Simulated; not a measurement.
# O6Sr2CuTe, r2SCAN: a self-consistent calculation at fixed positions

Program: an electronic-structure code (development build), plane waves with its own PAW datasets. The cell is a slab in vacuum. It was generated, and needn't be a real material.

## Input

Lengths are in Å, energies in eV and positions fractional. Keys for the starting density, mixing and convergence are left out.

```yaml
crystal:
  lattice:
    - [5.430507, 0.0, 0.0]
    - [-0.095434, -5.36748, 0.0]
    - [0.0, 0.0, 19.40378872]
  atoms:
    - { symbol: O, position: [0.41003, 0.310706, 0.43808692] }
    - { symbol: O, position: [0.903776, 0.403757, 0.43842526] }
    - { symbol: O, position: [0.817472, 0.894717, 0.438239] }
    - { symbol: O, position: [0.321984, 0.806682, 0.43805878] }
    - { symbol: O, position: [0.619158, 0.595918, 0.53505311] }
    - { symbol: O, position: [0.119871, 0.092311, 0.56194122] }
    - { symbol: Sr, position: [0.61834, 0.092829, 0.54850956] }
    - { symbol: Sr, position: [0.1201, 0.594897, 0.54748048] }
    - { symbol: Cu, position: [0.109496, 0.104141, 0.43847952], spin: 1.0 }
    - { symbol: Te, position: [0.608066, 0.606529, 0.4394999] }
kpoints:
  mp_grid: { grid: [4, 4, 1], shift: [0.0, 0.5, 0.0] }
magnetization:
  spin_polarized: true
scf:
  occupations: { method: fermi_dirac }
hamiltonian:
  pseudopotentials: { kind: paw }
  xc: r2scan
efield:
  axis: 3
  dipole_correction: true
basis:
  ecutwfc: 500
```

## Result

- Free energy: -24147.1710 eV per cell, -2414.7171 eV per atom (its zero depends on the PAW datasets)
- Energy extrapolated to zero smearing: -24147.1412 eV per cell
- Valence electrons: 91
- k-points at the start of the run: 8
- Spin: collinear
- Total spin moment of the cell: about 1.0 μB

Electrons near each atom are the smooth valence density's integral over a sphere (radii in Å: O 0.95, Sr 1.40, Cu 1.40, Te 1.40). The spheres may overlap, only waves up to 11 Å⁻¹ are summed, and the values aren't ionic charges. The spin moments are the program's own, from other spheres that don't overlap.

| Atom | Electrons | Spin moment, μB |
|---|---|---|
| O 1 | 5.73 | 0.07 |
| O 2 | 5.70 | 0.09 |
| O 3 | 5.74 | 0.07 |
| O 4 | 5.73 | 0.06 |
| O 5 | 5.81 | 0.01 |
| O 6 | 5.53 | 0.07 |
| Sr 7 | 7.98 | 0.00 |
| Sr 8 | 8.00 | 0.00 |
| Cu 9 | 18.77 | 0.63 |
| Te 10 | 15.20 | 0.00 |

Long-wave Fourier components of the smooth valence density, as its integral over the cell times exp(-iG·r), in electrons:

| h k l | d, Å | Re | Im |
|---|---|---|---|
| 0 0 1 | 19.404 | -84.2 | -12.7 |
| 0 0 2 | 9.702 | 65.4 | 22.8 |
| 0 0 3 | 6.468 | -38.8 | -28.1 |
| 1 0 0 | 5.430 | 3.12 | -2.82 |
| 0 1 0 | 5.367 | 3.55 | -2.13 |
| 1 0 1 | 5.229 | -3.02 | 1.89 |
| 1 0 -1 | 5.229 | -2.32 | 2.92 |
| 0 1 1 | 5.173 | -3.37 | 1.41 |
| 0 1 -1 | 5.173 | -2.66 | 2.18 |
| 0 0 4 | 4.851 | 10.1 | 27.9 |
| 1 0 2 | 4.738 | 2.25 | -0.08 |
| 1 0 -2 | 4.738 | 0.59 | -2.39 |
| 0 1 2 | 4.697 | 2.36 | 0.10 |
| 0 1 -2 | 4.697 | 0.70 | -1.79 |

This state isn't known to be the ground state.
